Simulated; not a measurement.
# Y2Ge2Al, r2SCAN: a self-consistent calculation at fixed positions

Program: an electronic-structure code (development build), plane waves with its own PAW datasets. The cell is a crystal's, with a point defect. It was generated, and needn't be a real material.

## Input

Lengths are in Å, energies in eV and positions fractional. Keys for the starting density, mixing and convergence are left out.

```yaml
crystal:
  lattice:
    - [4.138775, 0.030762, -0.01789]
    - [2.029742, -5.410248, -0.038996]
    - [0.025461, -0.033186, -5.79341]
  atoms:
    - { symbol: "Y", position: [0.314554, 0.368069, 0.746745] }
    - { symbol: "Y", position: [0.707593, 0.597839, 0.250364] }
    - { symbol: Ge, position: [0.610127, 0.778633, 0.765919] }
    - { symbol: Ge, position: [0.40032, 0.194823, 0.235812] }
    - { symbol: Al, position: [0.011869, 0.007667, 0.49759] }
kpoints:
  mp_grid: { grid: [5, 4, 3], shift: [0.0, 0.5, 0.5] }
magnetization:
  spin_polarized: false
scf:
  occupations: { method: fermi_dirac, width: 0.0119 }
  lower_state_search: "off"
hamiltonian:
  pseudopotentials: { kind: paw }
  xc: r2scan
basis:
  ecutwfc: 500
```

## Result

- Free energy: -16868.0122 eV per cell, -3373.6024 eV per atom (its zero depends on the PAW datasets)
- Energy extrapolated to zero smearing: -16868.0120 eV per cell
- Valence electrons: 53
- k-points at the start of the run: 30
- Spin: not polarised

Electrons near each atom are the smooth valence density's integral over a sphere (radii in Å: Y 1.40, Ge 1.40, Al 1.40). The spheres may overlap, only waves up to 11 Å⁻¹ are summed, and the values aren't ionic charges.

| Atom | Electrons |
|---|---|
| Y 1 | 8.80 |
| Y 2 | 8.78 |
| Ge 3 | 12.92 |
| Ge 4 | 12.98 |
| Al 5 | 1.89 |

Long-wave Fourier components of the smooth valence density, as the integral over the cell of the density times exp(-iG·r), in electrons:

| h k l | d, Å | Re | Im |
|---|---|---|---|
| 0 0 1 | 5.793 | 0.20 | -0.03 |
| 0 1 0 | 5.425 | -4.21 | -0.92 |
| 0 1 1 | 3.982 | -12.9 | -0.51 |
| 0 1 -1 | 3.938 | 12.1 | 1.18 |
| 1 0 0 | 3.886 | -20.8 | 0.79 |
| 1 1 0 | 3.848 | -21.5 | -1.22 |
| 1 0 1 | 3.233 | -3.89 | -0.07 |
| 1 1 1 | 3.223 | -0.29 | 0.10 |
| 1 0 -1 | 3.221 | -0.27 | 0.57 |
| 1 1 -1 | 3.187 | -3.88 | -0.38 |
| 0 0 2 | 2.897 | -28.0 | 0.01 |
| 1 -1 0 | 2.743 | 15.4 | -2.27 |
| 0 2 0 | 2.712 | -14.0 | -2.38 |
| 1 2 0 | 2.703 | 15.2 | 2.06 |

This state isn't known to be the ground state.
